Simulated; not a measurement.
# YPd2Si2, r2SCAN: a self-consistent calculation at fixed positions

Program: an electronic-structure code (development build), plane waves with its own PAW datasets. The cell is strained, with displaced atoms. It was generated, and needn't be a real material.

## Input

Lengths are in Å, energies in eV and positions fractional. Keys for the starting density, mixing and convergence are left out.

```yaml
crystal:
  lattice:
    - [0.001769, 4.217477, 0.000652]
    - [4.210677, 0.001769, 0.00049]
    - [2.105639, 2.108845, -5.026683]
  atoms:
    - { symbol: "Y", position: [0.013962, 0.944541, 0.020925] }
    - { symbol: Pd, position: [0.794515, 0.206468, 0.504471] }
    - { symbol: Pd, position: [0.292437, 0.832985, 0.510501] }
    - { symbol: Si, position: [0.391187, 0.349498, 0.224529] }
    - { symbol: Si, position: [0.614668, 0.661378, 0.71127] }
kpoints:
  mp_grid: { grid: [5, 5, 4], shift: [0.5, 0.0, 0.0] }
magnetization:
  spin_polarized: false
scf:
  occupations: { method: fermi_dirac, width: 0.013 }
  lower_state_search: "off"
hamiltonian:
  pseudopotentials: { kind: paw }
  xc: r2scan
basis:
  ecutwfc: 500
```

## Result

- Free energy: -19111.8948 eV per cell, -3822.3790 eV per atom (its zero depends on the PAW datasets)
- Energy extrapolated to zero smearing: -19111.8937 eV per cell
- Valence electrons: 55
- k-points at the start of the run: 51
- Spin: not polarised

Electrons near each atom are the smooth valence density's integral over a sphere (radii in Å: Y 1.40, Pd 1.40, Si 1.40). The spheres may overlap, only waves up to 11 Å⁻¹ are summed, and the values aren't ionic charges.

| Atom | Electrons |
|---|---|
| Y 1 | 8.76 |
| Pd 2 | 17.74 |
| Pd 3 | 17.92 |
| Si 4 | 3.78 |
| Si 5 | 4.21 |

Long-wave Fourier components of the smooth valence density, as its integral over the cell times exp(-iG·r), in electrons:

| h k l | d, Å | Re | Im |
|---|---|---|---|
| 0 0 1 | 5.027 | -22.8 | 0.34 |
| 1 0 0 | 3.890 | 3.93 | -0.59 |
| 1 0 1 | 3.889 | 4.59 | -2.00 |
| 0 1 0 | 3.884 | 14.8 | 1.05 |
| 0 1 1 | 3.884 | -7.50 | 2.89 |
| 1 1 1 | 2.981 | -12.1 | 10.2 |
| 1 -1 0 | 2.978 | -14.5 | 1.10 |
| 1 0 -1 | 2.624 | 4.76 | 0.14 |
| 1 0 2 | 2.623 | 4.46 | -0.86 |
| 0 1 -1 | 2.623 | -2.67 | 2.36 |
| 0 1 2 | 2.622 | 13.6 | -1.21 |
| 1 1 0 | 2.565 | 21.2 | -6.17 |
| 1 1 2 | 2.564 | 20.4 | -8.68 |
| 1 -1 -1 | 2.563 | 22.6 | -3.25 |

This state isn't known to be the ground state.
